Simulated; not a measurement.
# Ce2Ni10, PBE: a self-consistent calculation at fixed positions

Program: an electronic-structure code (development build), plane waves with its own PAW datasets. The cell matches entry 1524202 of the Crystallography Open Database, at 0.968 times its volume per atom.

## Input

Lengths are in Å, energies in eV and positions fractional. Keys for the starting density, mixing and convergence are left out.

```yaml
crystal:
  lattice:
    - [2.41337393, 4.1800883, 0.0]
    - [-2.41337393, 4.1800883, 3.95122586]
    - [4.82674787, 0.0, 3.95122586]
  atoms:
    - { symbol: Ce, position: [0.0, 0.0, 0.0] }
    - { symbol: Ce, position: [0.5, 0.5, 0.5] }
    - { symbol: Ni, position: [0.0, 0.6667, 0.3333] }
    - { symbol: Ni, position: [0.5, 0.1667, 0.8333] }
    - { symbol: Ni, position: [0.49995, 0.83335, 0.16665] }
    - { symbol: Ni, position: [0.99995, 0.33335, 0.66665] }
    - { symbol: Ni, position: [0.0, 0.0, 0.5] }
    - { symbol: Ni, position: [0.5, 0.5, 0.0] }
    - { symbol: Ni, position: [0.25, 0.25, 0.25] }
    - { symbol: Ni, position: [0.75, 0.75, 0.75] }
    - { symbol: Ni, position: [0.0, 0.5, 0.0] }
    - { symbol: Ni, position: [0.5, 0.0, 0.5] }
kpoints:
  mp_grid: { grid: [5, 3, 3], shift: [0.5, 0.0, 0.0] }
magnetization:
  spin_polarized: true
scf:
  occupations: { method: fermi_dirac, width: 0.0103 }
hamiltonian:
  pseudopotentials: { kind: paw }
  xc: pbe
basis:
  ecutwfc: 420
```

## Result

- Free energy: -71552.3621 eV per cell, -5962.6968 eV per atom (its zero depends on the PAW datasets)
- Energy extrapolated to zero smearing: -71552.3597 eV per cell
- Valence electrons: 204
- k-points at the start of the run: 23
- Spin: collinear

Electrons near each atom are the smooth valence density's integral over a sphere (radii in Å: Ce 1.40, Ni 1.38). The spheres may overlap, only waves up to 11 Å⁻¹ are summed, and the values aren't ionic charges. The spin moments are the program's own, from other spheres that don't overlap.

| Atom | Electrons | Spin moment, μB |
|---|---|---|
| Ce 1 | 9.44 | 0.19 |
| Ce 2 | 9.44 | 0.19 |
| Ni 3 | 18.03 | -0.20 |
| Ni 4 | 18.03 | -0.20 |
| Ni 5 | 18.03 | -0.20 |
| Ni 6 | 18.03 | -0.20 |
| Ni 7 | 18.02 | -0.27 |
| Ni 8 | 18.02 | -0.27 |
| Ni 9 | 18.02 | -0.27 |
| Ni 10 | 18.02 | -0.27 |
| Ni 11 | 18.02 | -0.27 |
| Ni 12 | 18.02 | -0.27 |

Long-wave Fourier components of the smooth valence density, as its integral over the cell times exp(-iG·r), in electrons:

| h k l | d, Å | Re | Im |
|---|---|---|---|
| 1 1 0 | 4.180 | -47.6 | 0.00 |
| 0 1 -1 | 4.180 | -47.7 | 0.01 |
| 1 0 1 | 4.180 | -47.6 | -0.01 |
| 0 1 1 | 3.951 | -16.8 | 0.00 |
| 1 0 -1 | 2.871 | 8.45 | 0.00 |
| 1 2 1 | 2.871 | 8.45 | 0.00 |
| 0 0 2 | 2.871 | 8.43 | -0.01 |
| 0 2 0 | 2.871 | 8.43 | 0.01 |
| 1 1 2 | 2.871 | 8.43 | -0.01 |
| 1 -1 0 | 2.871 | 8.43 | -0.01 |
| 1 2 -1 | 2.413 | 29.5 | -0.02 |
| 2 1 1 | 2.413 | 29.5 | 0.02 |
| 1 -1 2 | 2.413 | 29.5 | 0.03 |
| 2 2 0 | 2.090 | 46.7 | 0.00 |

This state isn't known to be the ground state. An open f shell has many self-consistent states, and a run often ends in a higher one.
